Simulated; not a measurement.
# Cd2Cl2O2H2, PBE: a self-consistent calculation at fixed positions

Program: an electronic-structure code (development build), plane waves with its own PAW datasets. The cell is strained, with displaced atoms. It was generated, and needn't be a real material.

## Input

Lengths are in Å, energies in eV and positions fractional. Keys for the starting density, mixing and convergence are left out.

```yaml
crystal:
  lattice:
    - [1.78065, 3.123013, -0.016875]
    - [-1.816774, 3.14387, -0.01627]
    - [-0.001698, -0.053698, 10.45722]
  atoms:
    - { symbol: Cd, position: [0.334912, 0.345143, 0.004106] }
    - { symbol: Cd, position: [0.658501, 0.670819, 0.496656] }
    - { symbol: Cl, position: [0.309682, 0.356673, 0.336974] }
    - { symbol: Cl, position: [0.657503, 0.663508, 0.837446] }
    - { symbol: O, position: [0.997694, 0.028175, 0.101851] }
    - { symbol: O, position: [0.01499, 0.002061, 0.597636] }
    - { symbol: H, position: [0.973508, 0.003996, 0.999041] }
    - { symbol: H, position: [0.00119, 0.000104, 0.494922] }
kpoints:
  mp_grid: { grid: [6, 6, 2], shift: [0.0, 0.5, 0.0] }
magnetization:
  spin_polarized: false
scf:
  occupations: { method: fermi_dirac }
  lower_state_search: "off"
hamiltonian:
  pseudopotentials: { kind: paw }
  xc: pbe
basis:
  ecutwfc: 420
```

## Result

- Free energy: -19834.9020 eV per cell, -2479.3628 eV per atom (its zero depends on the PAW datasets)
- Energy extrapolated to zero smearing: -19834.9020 eV per cell
- Valence electrons: 68
- k-points at the start of the run: 36
- Spin: not polarised

Electrons near each atom are the smooth valence density's integral over a sphere (radii in Å: Cd 1.40, Cl 1.28, O 0.95, H 0.66). The spheres may overlap, only waves up to 11 Å⁻¹ are summed, and the values aren't ionic charges.

| Atom | Electrons |
|---|---|
| Cd 1 | 18.71 |
| Cd 2 | 18.72 |
| Cl 3 | 6.21 |
| Cl 4 | 6.18 |
| O 5 | 5.66 |
| O 6 | 5.66 |
| H 7 | 0.88 |
| H 8 | 0.90 |

Long-wave Fourier components of the smooth valence density, as its integral over the cell times exp(-iG·r), in electrons:

| h k l | d, Å | Re | Im |
|---|---|---|---|
| 0 0 1 | 10.457 | -0.08 | -1.04 |
| 0 0 2 | 5.228 | 34.0 | -0.61 |
| 0 0 3 | 3.486 | -0.38 | -1.94 |
| 0 1 0 | 3.135 | -8.40 | 0.11 |
| 1 1 0 | 3.133 | -5.76 | -0.92 |
| 1 0 0 | 3.104 | -7.62 | -0.92 |
| 1 1 -1 | 3.010 | -4.44 | 20.2 |
| 0 1 -1 | 3.007 | 4.24 | -21.1 |
| 0 1 1 | 2.999 | -6.40 | -19.9 |
| 1 1 1 | 2.993 | 5.87 | 21.0 |
| 1 0 -1 | 2.980 | 5.03 | -18.7 |
| 1 0 1 | 2.971 | -4.88 | -19.3 |
| 1 1 -2 | 2.700 | -6.58 | 10.3 |
| 0 1 -2 | 2.695 | -5.96 | 11.0 |

This state isn't known to be the ground state.
